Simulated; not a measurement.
# Ta8O23NK8, r2SCAN: a self-consistent calculation at fixed positions

Program: an electronic-structure code (development build), plane waves with its own PAW datasets. The cell is a crystal's, with a point defect. It was generated, and needn't be a real material.

## Input

Lengths are in Å, energies in eV and positions fractional. Keys for the starting density, mixing and convergence are left out.

```yaml
crystal:
  lattice:
    - [8.05631923, 0.0, 0.0]
    - [0.0, 8.05631923, 0.0]
    - [0.0, 0.0, 8.05631923]
  atoms:
    - { symbol: Ta, position: [0.0, 0.0, 0.0] }
    - { symbol: Ta, position: [0.0, 0.0, 0.5] }
    - { symbol: Ta, position: [0.0, 0.5, 0.0] }
    - { symbol: Ta, position: [0.0, 0.5, 0.5] }
    - { symbol: Ta, position: [0.5, 0.0, 0.0] }
    - { symbol: Ta, position: [0.5, 0.0, 0.5] }
    - { symbol: Ta, position: [0.5, 0.5, 0.003403303] }
    - { symbol: Ta, position: [0.5, 0.5, 0.496596697] }
    - { symbol: O, position: [0.25, 0.0, 0.0] }
    - { symbol: O, position: [0.25, 0.0, 0.5] }
    - { symbol: O, position: [0.25, 0.5, 0.0] }
    - { symbol: O, position: [0.25, 0.5, 0.5] }
    - { symbol: O, position: [0.75, 0.0, 0.0] }
    - { symbol: O, position: [0.75, 0.0, 0.5] }
    - { symbol: O, position: [0.75, 0.5, 0.0] }
    - { symbol: O, position: [0.75, 0.5, 0.5] }
    - { symbol: O, position: [0.0, 0.25, 0.0] }
    - { symbol: O, position: [0.0, 0.25, 0.5] }
    - { symbol: O, position: [0.0, 0.75, 0.0] }
    - { symbol: O, position: [0.0, 0.75, 0.5] }
    - { symbol: O, position: [0.5, 0.25, 0.0] }
    - { symbol: O, position: [0.5, 0.25, 0.5] }
    - { symbol: O, position: [0.5, 0.75, 0.0] }
    - { symbol: O, position: [0.5, 0.75, 0.5] }
    - { symbol: O, position: [0.0, 0.0, 0.25] }
    - { symbol: O, position: [0.0, 0.0, 0.75] }
    - { symbol: O, position: [0.0, 0.5, 0.25] }
    - { symbol: O, position: [0.0, 0.5, 0.75] }
    - { symbol: O, position: [0.5, 0.0, 0.25] }
    - { symbol: O, position: [0.5, 0.0, 0.75] }
    - { symbol: O, position: [0.5, 0.5, 0.25] }
    - { symbol: "N", position: [0.5, 0.5, 0.75], spin: 1.0 }
    - { symbol: K, position: [0.25, 0.25, 0.25] }
    - { symbol: K, position: [0.25, 0.25, 0.75] }
    - { symbol: K, position: [0.25, 0.75, 0.25] }
    - { symbol: K, position: [0.25, 0.75, 0.75] }
    - { symbol: K, position: [0.75, 0.25, 0.25] }
    - { symbol: K, position: [0.75, 0.25, 0.75] }
    - { symbol: K, position: [0.75, 0.75, 0.25] }
    - { symbol: K, position: [0.75, 0.75, 0.75] }
kpoints:
  mp_grid: { grid: [3, 3, 3], shift: [0.0, 0.0, 0.0] }
magnetization:
  spin_polarized: true
scf:
  occupations: { method: fermi_dirac }
hamiltonian:
  pseudopotentials: { kind: paw }
  xc: r2scan
basis:
  ecutwfc: 500
```

## Result

- Free energy: -105408.3713 eV per cell, -2635.2093 eV per atom (its zero depends on the PAW datasets)
- Energy extrapolated to zero smearing: -105408.3637 eV per cell
- Valence electrons: 319
- k-points at the start of the run: 14 (the crystal's symmetry wasn't imposed)
- Spin: collinear

Electrons near each atom are the smooth valence density's integral over a sphere (radii in Å: Ta 1.40, O 0.95, N 1.02, K 1.40). The spheres may overlap, only waves up to 11 Å⁻¹ are summed, and the values aren't ionic charges. The spin moments are the program's own, from other spheres that don't overlap.

| Atom | Electrons | Spin moment, μB |
|---|---|---|
| Ta 1 | 11.60 | 0.00 |
| Ta 2 | 11.60 | 0.00 |
| Ta 3 | 11.60 | 0.00 |
| Ta 4 | 11.60 | 0.00 |
| Ta 5 | 11.60 | 0.00 |
| Ta 6 | 11.60 | 0.00 |
| Ta 7 | 11.68 | -0.01 |
| Ta 8 | 11.68 | -0.01 |
| O 9 | 5.79 | 0.00 |
| O 10 | 5.79 | 0.00 |
| O 11 | 5.79 | 0.03 |
| O 12 | 5.79 | 0.03 |
| O 13 | 5.79 | 0.00 |
| O 14 | 5.79 | 0.00 |
| O 15 | 5.79 | 0.03 |
| O 16 | 5.79 | 0.03 |
| O 17 | 5.79 | 0.00 |
| O 18 | 5.79 | 0.00 |
| O 19 | 5.79 | 0.00 |
| O 20 | 5.79 | 0.00 |
| O 21 | 5.79 | 0.03 |
| O 22 | 5.79 | 0.03 |
| O 23 | 5.79 | 0.03 |
| O 24 | 5.79 | 0.03 |
| O 25 | 5.79 | 0.00 |
| O 26 | 5.79 | 0.00 |
| O 27 | 5.79 | 0.01 |
| O 28 | 5.79 | 0.01 |
| O 29 | 5.79 | 0.01 |
| O 30 | 5.79 | 0.01 |
| O 31 | 5.82 | -0.01 |
| N 32 | 4.85 | 0.60 |
| K 33 | 7.92 | 0.00 |
| K 34 | 7.93 | 0.00 |
| K 35 | 7.92 | 0.00 |
| K 36 | 7.92 | 0.01 |
| K 37 | 7.92 | 0.00 |
| K 38 | 7.92 | 0.01 |
| K 39 | 7.92 | 0.00 |
| K 40 | 7.93 | 0.00 |

Long-wave Fourier components of the smooth valence density, as its integral over the cell times exp(-iG·r), in electrons:

| h k l | d, Å | Re | Im |
|---|---|---|---|
| 0 0 1 | 8.056 | 0.00 | -1.50 |
| 0 1 0 | 8.056 | 1.01 | 0.00 |
| 1 0 0 | 8.056 | 1.01 | 0.00 |
| 0 1 1 | 5.697 | 0.00 | 1.47 |
| 0 1 -1 | 5.697 | 0.00 | -1.47 |
| 1 0 1 | 5.697 | 0.00 | 1.47 |
| 1 0 -1 | 5.697 | 0.00 | -1.47 |
| 1 1 0 | 5.697 | -1.04 | 0.00 |
| 1 -1 0 | 5.697 | -0.96 | 0.00 |
| 1 1 1 | 4.651 | 0.00 | -1.49 |
| 1 1 -1 | 4.651 | 0.00 | 1.49 |
| 1 -1 1 | 4.651 | 0.00 | -1.39 |
| 1 -1 -1 | 4.651 | 0.00 | 1.39 |
| 0 0 2 | 4.028 | 58.9 | 0.00 |

This state isn't known to be the ground state.
